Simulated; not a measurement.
# Si6Ru6Er3, a composed functional +U: a self-consistent calculation at fixed positions

Program: an electronic-structure code (development build), plane waves with its own PAW datasets. The cell is a slab in vacuum. It was generated, and needn't be a real material.

## Input

Lengths are in Å, energies in eV and positions fractional. Keys for the starting density, mixing and convergence are left out.

```yaml
crystal:
  lattice:
    - [5.65152, 0.0, 0.0]
    - [1.421763, -8.996516, 0.0]
    - [0.0, 0.0, 16.015932]
  atoms:
    - { symbol: Si, position: [0.343617, 0.861544, 0.07016] }
    - { symbol: Si, position: [0.497004, 0.245918, 0.153163] }
    - { symbol: Si, position: [0.684808, 0.633882, 0.254652] }
    - { symbol: Si, position: [0.836723, 0.524571, 0.024837] }
    - { symbol: Si, position: [0.003492, 0.907062, 0.143636] }
    - { symbol: Si, position: [0.116235, 0.277763, 0.235893] }
    - { symbol: Ru, position: [0.568966, 0.353844, 0.014955] }
    - { symbol: Ru, position: [0.741052, 0.733678, 0.113143] }
    - { symbol: Ru, position: [0.855927, 0.118002, 0.208656] }
    - { symbol: Ru, position: [0.631348, 0.033923, 0.055905] }
    - { symbol: Ru, position: [0.783765, 0.426, 0.174481] }
    - { symbol: Ru, position: [0.984239, 0.807506, 0.260431] }
    - { symbol: Er, position: [0.09507, 0.179068, 0.062967] }
    - { symbol: Er, position: [0.216842, 0.592893, 0.14273] }
    - { symbol: Er, position: [0.388832, 0.97079, 0.241088] }
kpoints:
  mp_grid: { grid: [3, 2, 1], shift: [0.0, 0.0, 0.0] }
magnetization:
  spin_polarized: false
scf:
  occupations: { method: fermi_dirac, width: 0.0235 }
hamiltonian:
  pseudopotentials: { kind: paw }
  xc:
    exchange: { pbe: { weight: 1.0, kappa: 1.153, mu: 0.2042 } }
    correlation: pbe
  hubbard:
    projectors: all-electron-ortho-atomic
    sites: [{ species: Er, l: f, u_eff: 3.17 }]
basis:
  ecutwfc: 420
```

## Result

- Free energy: -75249.0239 eV per cell, -5016.6016 eV per atom (its zero depends on the PAW datasets)
- Energy extrapolated to zero smearing: -75249.0123 eV per cell
- Valence electrons: 186
- k-points at the start of the run: 4
- Spin: not polarised

Electrons near each atom are the smooth valence density's integral over a sphere (radii in Å: Si 1.40, Ru 1.40, Er 1.40). The spheres may overlap, only waves up to 11 Å⁻¹ are summed, and the values aren't ionic charges.

| Atom | Electrons |
|---|---|
| Si 1 | 3.54 |
| Si 2 | 3.74 |
| Si 3 | 3.42 |
| Si 4 | 3.41 |
| Si 5 | 4.64 |
| Si 6 | 3.60 |
| Ru 7 | 15.00 |
| Ru 8 | 15.33 |
| Ru 9 | 15.50 |
| Ru 10 | 15.05 |
| Ru 11 | 15.32 |
| Ru 12 | 15.31 |
| Er 13 | 20.12 |
| Er 14 | 20.07 |
| Er 15 | 20.07 |

Eigenvalues of the Hubbard occupation matrices (for one spin):

- Er 13 4f: 0.01 0.94 0.97 0.98 0.99 0.99 1.00
- Er 14 4f: 0.01 0.95 0.97 0.98 0.99 0.99 0.99
- Er 15 4f: 0.01 0.96 0.98 0.98 0.99 0.99 1.00

Long-wave Fourier components of the smooth valence density, as its integral over the cell times exp(-iG·r), in electrons:

| h k l | d, Å | Re | Im |
|---|---|---|---|
| 0 0 1 | 16.016 | 99.1 | -125 |
| 0 1 0 | 8.996 | 17.8 | -5.67 |
| 0 0 2 | 8.008 | -21.9 | -91.9 |
| 0 1 1 | 7.844 | 9.14 | -35.0 |
| 0 1 -1 | 7.844 | -10.9 | -0.84 |
| 0 1 2 | 5.982 | -17.3 | -22.9 |
| 0 1 -2 | 5.982 | -10.6 | -31.5 |
| 1 0 0 | 5.582 | 8.59 | 14.4 |
| 0 0 3 | 5.339 | -23.7 | -9.72 |
| 1 0 1 | 5.271 | 3.20 | -2.47 |
| 1 0 -1 | 5.271 | -8.10 | 26.1 |
| 1 1 0 | 5.114 | 2.10 | -2.30 |
| 1 1 1 | 4.872 | -2.18 | -0.21 |
| 1 1 -1 | 4.872 | 4.51 | 0.71 |

This state isn't known to be the ground state.
